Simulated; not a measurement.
# EuTl2ReO6, LDA: a self-consistent calculation at fixed positions

Program: an electronic-structure code (development build), plane waves with its own PAW datasets. The cell is a known structure type with other elements put in, then strained and with its atoms displaced. It was generated, and needn't be a real material.

## Input

Lengths are in Å, energies in eV and positions fractional. Keys for the starting density, mixing and convergence are left out.

```yaml
crystal:
  lattice:
    - [-0.036016, 3.924363, 3.963261]
    - [3.909612, -0.033194, 3.960439]
    - [3.889141, 3.90107, -0.012723]
  atoms:
    - { symbol: Eu, position: [0.499388, 0.504986, 0.492124] }
    - { symbol: Tl, position: [0.246742, 0.249246, 0.245833] }
    - { symbol: Tl, position: [0.757291, 0.757638, 0.739601] }
    - { symbol: Re, position: [0.993681, 0.007399, 0.999068] }
    - { symbol: O, position: [0.768247, 0.228286, 0.228509] }
    - { symbol: O, position: [0.22054, 0.780134, 0.225109] }
    - { symbol: O, position: [0.22495, 0.767422, 0.772715] }
    - { symbol: O, position: [0.773178, 0.22616, 0.776154] }
    - { symbol: O, position: [0.227672, 0.225885, 0.772991] }
    - { symbol: O, position: [0.769482, 0.782481, 0.225484] }
kpoints:
  mp_grid: { grid: [4, 4, 4], shift: [0.5, 0.0, 0.5] }
magnetization:
  spin_polarized: false
scf:
  occupations: { method: fermi_dirac }
  lower_state_search: "off"
hamiltonian:
  pseudopotentials: { kind: paw }
  xc: lda
basis:
  ecutwfc: 420
```

## Result

- Free energy: -44793.2843 eV per cell, -4479.3284 eV per atom (its zero depends on the PAW datasets)
- Energy extrapolated to zero smearing: -44792.8799 eV per cell
- Valence electrons: 94
- k-points at the start of the run: 32
- Spin: not polarised

Electrons near each atom are the smooth valence density's integral over a sphere (radii in Å: Eu 1.40, Tl 1.40, Re 1.40, O 0.95). The spheres may overlap, only waves up to 11 Å⁻¹ are summed, and the values aren't ionic charges.

| Atom | Electrons |
|---|---|
| Eu 1 | 15.29 |
| Tl 2 | 11.26 |
| Tl 3 | 11.26 |
| Re 4 | 16.52 |
| O 5 | 5.87 |
| O 6 | 5.84 |
| O 7 | 5.80 |
| O 8 | 5.87 |
| O 9 | 5.82 |
| O 10 | 5.84 |

Long-wave Fourier components of the smooth valence density, as its integral over the cell times exp(-iG·r), in electrons:

| h k l | d, Å | Re | Im |
|---|---|---|---|
| 1 0 0 | 4.571 | 3.42 | 0.43 |
| 0 1 0 | 4.567 | 3.68 | -0.16 |
| 0 0 1 | 4.535 | 2.60 | -0.58 |
| 1 1 1 | 4.516 | 2.13 | -0.28 |
| 1 1 0 | 3.968 | 15.0 | 0.72 |
| 1 0 1 | 3.929 | 15.0 | 0.68 |
| 0 1 1 | 3.917 | 14.8 | -1.16 |
| 0 1 -1 | 2.796 | 21.5 | -1.44 |
| 1 -1 0 | 2.794 | 21.3 | 0.99 |
| 1 0 -1 | 2.793 | 21.2 | -0.93 |
| 2 1 1 | 2.788 | 21.3 | 0.86 |
| 1 2 1 | 2.782 | 21.2 | -0.82 |
| 1 1 2 | 2.754 | 20.9 | 1.15 |
| 2 1 0 | 2.392 | -3.27 | 0.55 |

This state isn't known to be the ground state.
